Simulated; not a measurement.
# Au6Cl2, PBE: a self-consistent calculation at fixed positions

Program: an electronic-structure code (development build), plane waves with its own PAW datasets. The cell is a crystal's, with a point defect. It was generated, and needn't be a real material.

## Input

Lengths are in Å, energies in eV and positions fractional. Keys for the starting density, mixing and convergence are left out.

```yaml
crystal:
  lattice:
    - [3.630454, -0.000294, 0.023421]
    - [1.81566, -5.357854, 0.052627]
    - [-0.051112, 0.060498, -7.944118]
  atoms:
    - { symbol: Au, position: [0.610377, 0.763335, 0.922141] }
    - { symbol: Au, position: [0.373463, 0.185769, 0.451688] }
    - { symbol: Au, position: [0.36923, 0.253594, 0.046472] }
    - { symbol: Au, position: [0.589473, 0.794802, 0.555337] }
    - { symbol: Au, position: [0.066657, 0.836585, 0.754889] }
    - { symbol: Cl, position: [0.909651, 0.187923, 0.263102] }
    - { symbol: Au, position: [0.835324, 0.340605, 0.747106] }
    - { symbol: Cl, position: [0.188113, 0.648248, 0.225766] }
kpoints:
  mp_grid: { grid: [5, 4, 3], shift: [0.0, 0.5, 0.5] }
magnetization:
  spin_polarized: false
scf:
  occupations: { method: fermi_dirac, width: 0.0326 }
  lower_state_search: "off"
hamiltonian:
  pseudopotentials: { kind: paw }
  xc: pbe
basis:
  ecutwfc: 420
```

## Result

- Free energy: -81047.7959 eV per cell, -10130.9745 eV per atom (its zero depends on the PAW datasets)
- Energy extrapolated to zero smearing: -81047.7914 eV per cell
- Valence electrons: 128
- k-points at the start of the run: 30
- Spin: not polarised

Electrons near each atom are the smooth valence density's integral over a sphere (radii in Å: Au 1.40, Cl 1.28). The spheres may overlap, only waves up to 11 Å⁻¹ are summed, and the values aren't ionic charges.

| Atom | Electrons |
|---|---|
| Au 1 | 18.28 |
| Au 2 | 18.17 |
| Au 3 | 17.77 |
| Au 4 | 18.30 |
| Au 5 | 18.61 |
| Cl 6 | 6.48 |
| Au 7 | 17.77 |
| Cl 8 | 6.18 |

Long-wave Fourier components of the smooth valence density, as its integral over the cell times exp(-iG·r), in electrons:

| h k l | d, Å | Re | Im |
|---|---|---|---|
| 0 0 1 | 7.943 | -0.27 | 26.6 |
| 0 1 0 | 5.357 | 10.2 | 0.16 |
| 0 1 -1 | 4.473 | 12.1 | -1.08 |
| 0 1 1 | 4.410 | -30.0 | 1.16 |
| 0 0 2 | 3.971 | 4.71 | 2.62 |
| 1 1 0 | 3.438 | -18.3 | -7.19 |
| 1 0 0 | 3.438 | -15.5 | 0.75 |
| 0 1 -2 | 3.214 | 10.6 | -6.57 |
| 1 1 -1 | 3.175 | -11.9 | -4.30 |
| 0 1 2 | 3.167 | 5.62 | -0.35 |
| 1 0 -1 | 3.164 | 19.8 | -10.3 |
| 1 0 1 | 3.147 | -16.1 | 9.27 |
| 1 1 1 | 3.136 | 19.2 | 14.2 |
| 0 2 0 | 2.679 | -48.9 | 14.2 |

This state isn't known to be the ground state.
